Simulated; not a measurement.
# Ni2Si2Li, PBE0: a self-consistent calculation at fixed positions

Program: an electronic-structure code (development build), plane waves with its own PAW datasets. The cell is a known structure type with other elements put in, then strained and with its atoms displaced. It was generated, and needn't be a real material.

## Input

Lengths are in Å, energies in eV and positions fractional. Keys for the starting density, mixing and convergence are left out.

```yaml
crystal:
  lattice:
    - [-0.001532, 3.689592, -0.003217]
    - [3.695774, -0.001532, 0.000814]
    - [1.846071, 1.84818, -4.755646]
  atoms:
    - { symbol: Ni, position: [0.675832, 0.231925, 0.549659], spin: 1.4 }
    - { symbol: Ni, position: [0.22376, 0.755759, 0.511999], spin: -1.4 }
    - { symbol: Si, position: [0.358706, 0.326417, 0.251523] }
    - { symbol: Si, position: [0.634595, 0.533905, 0.771068] }
    - { symbol: Li, position: [0.980312, 0.022931, 0.976562] }
  symmetry: { detect: false, time_reversal: true }
kpoints:
  mp_grid: { grid: [3, 3, 2], shift: [0, 0, 0] }
magnetization:
  spin_polarized: true
scf:
  occupations: { method: fermi_dirac }
hamiltonian:
  pseudopotentials: { kind: paw }
  xc: pbe0
basis:
  ecutwfc: 420
```

## Result

The hybrid ran on the mesh above. Its free energy and density were then corrected to a 5×5×4 mesh, by adding the change that a PBE run showed between the two meshes.

- Free energy: -13153.7391 eV per cell, -2630.7478 eV per atom (its zero depends on the PAW datasets)
- Valence electrons: 47
- k-points at the start of the run: 10
- Spin: collinear
- Total spin moment of the cell: about -0.1 μB

Electrons near each atom are the smooth valence density's integral over a sphere (radii in Å: Ni 1.38, Si 1.40, Li 1.40). The spheres may overlap, only waves up to 11 Å⁻¹ are summed, and the values aren't ionic charges. The spin moments are the program's own, from other spheres that don't overlap.

| Atom | Electrons | Spin moment, μB |
|---|---|---|
| Ni 1 | 18.42 | -0.07 |
| Ni 2 | 18.35 | -0.08 |
| Si 3 | 3.88 | 0.00 |
| Si 4 | 4.53 | 0.00 |
| Li 5 | 2.83 | 0.00 |

Long-wave Fourier components of the smooth valence density, as its integral over the cell times exp(-iG·r), in electrons:

| h k l | d, Å | Re | Im |
|---|---|---|---|
| 0 0 1 | 4.754 | -28.5 | 6.47 |
| 0 1 0 | 3.445 | 2.00 | -1.24 |
| 0 1 1 | 3.444 | 1.48 | -0.93 |
| 1 0 1 | 3.442 | 0.44 | 0.76 |
| 1 0 0 | 3.438 | -4.11 | -1.13 |
| 1 -1 0 | 2.612 | -21.6 | -7.12 |
| 1 1 1 | 2.610 | -22.0 | -3.25 |
| 0 1 -1 | 2.406 | -2.63 | -1.24 |
| 1 0 2 | 2.406 | 4.03 | 0.44 |
| 0 1 2 | 2.405 | -1.54 | 1.85 |
| 1 0 -1 | 2.402 | 7.81 | 3.11 |
| 0 0 2 | 2.377 | 22.3 | -8.20 |
| 1 -1 1 | 2.291 | 24.8 | 2.57 |
| 1 1 2 | 2.289 | 24.8 | -0.39 |

This state isn't known to be the ground state.
